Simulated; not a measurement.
# MnO3La, PBE: a self-consistent calculation at fixed positions

Program: an electronic-structure code (development build), plane waves with its own PAW datasets. The cell is a known structure type with other elements put in, at an estimated volume. It was generated, and needn't be a real material.

## Input

Lengths are in Å, energies in eV and positions fractional. Keys for the starting density, mixing and convergence are left out.

```yaml
crystal:
  lattice:
    - [4.04768908, 0.0, 0.0]
    - [0.0, 4.04768908, 0.0]
    - [0.0, 0.0, 4.04768908]
  atoms:
    - { symbol: Mn, position: [0.0, 0.0, 0.0], spin: -1.0 }
    - { symbol: O, position: [0.5, 0.0, 0.0] }
    - { symbol: O, position: [0.0, 0.5, 0.0] }
    - { symbol: O, position: [0.0, 0.0, 0.5] }
    - { symbol: La, position: [0.5, 0.5, 0.5] }
kpoints:
  mp_grid: { grid: [5, 5, 5], shift: [0.5, 0.5, 0.5] }
magnetization:
  spin_polarized: true
scf:
  occupations: { method: fermi_dirac }
hamiltonian:
  pseudopotentials: { kind: paw }
  xc: pbe
basis:
  ecutwfc: 420
```

## Result

- Free energy: -11856.4098 eV per cell, -2371.2820 eV per atom (its zero depends on the PAW datasets)
- Energy extrapolated to zero smearing: -11856.4013 eV per cell
- Valence electrons: 44
- k-points at the start of the run: 10
- Spin: collinear
- Total spin moment of the cell: about -4.0 μB

Electrons near each atom are the smooth valence density's integral over a sphere (radii in Å: Mn 1.40, O 0.95, La 1.40). The spheres may overlap, only waves up to 11 Å⁻¹ are summed, and the values aren't ionic charges. The spin moments are the program's own, from other spheres that don't overlap.

| Atom | Electrons | Spin moment, μB |
|---|---|---|
| Mn 1 | 14.89 | -3.32 |
| O 2 | 5.64 | -0.05 |
| O 3 | 5.64 | -0.05 |
| O 4 | 5.64 | -0.05 |
| La 5 | 8.01 | -0.02 |

Long-wave Fourier components of the smooth valence density, as its integral over the cell times exp(-iG·r), in electrons:

| h k l | d, Å | Re | Im |
|---|---|---|---|
| 0 0 1 | 4.048 | 11.1 | 0.00 |
| 0 1 0 | 4.048 | 11.1 | 0.00 |
| 1 0 0 | 4.048 | 11.1 | 0.00 |
| 0 1 1 | 2.862 | 9.25 | 0.00 |
| 0 1 -1 | 2.862 | 9.25 | 0.00 |
| 1 0 1 | 2.862 | 9.25 | 0.00 |
| 1 0 -1 | 2.862 | 9.25 | 0.00 |
| 1 1 0 | 2.862 | 9.25 | 0.00 |
| 1 -1 0 | 2.862 | 9.25 | 0.00 |
| 1 1 1 | 2.337 | -4.69 | 0.00 |
| 1 1 -1 | 2.337 | -4.69 | 0.00 |
| 1 -1 1 | 2.337 | -4.69 | 0.00 |
| 1 -1 -1 | 2.337 | -4.69 | 0.00 |
| 0 0 2 | 2.024 | 18.2 | 0.00 |

This state isn't known to be the ground state.
